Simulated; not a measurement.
# RuV, a composed functional: a self-consistent calculation at fixed positions

Program: an electronic-structure code (development build), plane waves with its own PAW datasets. The cell matches entry 1527980 of the Crystallography Open Database, at 1.014 times its volume per atom.

## Input

Lengths are in Å, energies in eV and positions fractional. Keys for the starting density, mixing and convergence are left out.

```yaml
crystal:
  lattice:
    - [3.0139923, 0.0, 0.0]
    - [0.0, 3.0139923, 0.0]
    - [0.0, 0.0, 3.0139923]
  atoms:
    - { symbol: Ru, position: [0.0, 0.0, 0.0] }
    - { symbol: V, position: [0.5, 0.5, 0.5] }
kpoints:
  mp_grid: { grid: [6, 6, 6], shift: [0.0, 0.0, 0.0] }
magnetization:
  spin_polarized: false
scf:
  occupations: { method: cold, width: 0.0347 }
  lower_state_search: "off"
hamiltonian:
  pseudopotentials: { kind: paw }
  xc:
    exchange: { pbe: { weight: 1.0, kappa: 0.757, mu: 0.1715 } }
    correlation: pbe
basis:
  ecutwfc: 420
```

## Result

- Free energy: -8740.9686 eV per cell, -4370.4843 eV per atom (its zero depends on the PAW datasets)
- Energy extrapolated to zero smearing: -8740.9684 eV per cell
- Valence electrons: 29
- k-points at the start of the run: 20
- Spin: not polarised

Electrons near each atom are the smooth valence density's integral over a sphere (radii in Å: Ru 1.40, V 1.40). The spheres may overlap, only waves up to 11 Å⁻¹ are summed, and the values aren't ionic charges.

| Atom | Electrons |
|---|---|
| Ru 1 | 15.33 |
| V 2 | 12.52 |

Long-wave Fourier components of the smooth valence density, as its integral over the cell times exp(-iG·r), in electrons:

| h k l | d, Å | Re | Im |
|---|---|---|---|
| 0 0 1 | 3.014 | 1.32 | 0.00 |
| 0 1 0 | 3.014 | 1.32 | 0.00 |
| 1 0 0 | 3.014 | 1.32 | 0.00 |
| 0 1 1 | 2.131 | 12.4 | 0.00 |
| 0 1 -1 | 2.131 | 12.4 | 0.00 |
| 1 0 1 | 2.131 | 12.4 | 0.00 |
| 1 0 -1 | 2.131 | 12.4 | 0.00 |
| 1 1 0 | 2.131 | 12.4 | 0.00 |
| 1 -1 0 | 2.131 | 12.4 | 0.00 |
| 1 1 1 | 1.740 | -0.31 | 0.00 |
| 1 1 -1 | 1.740 | -0.31 | 0.00 |
| 1 -1 1 | 1.740 | -0.31 | 0.00 |
| 1 -1 -1 | 1.740 | -0.31 | 0.00 |
| 0 0 2 | 1.507 | 6.82 | 0.00 |

This state isn't known to be the ground state.
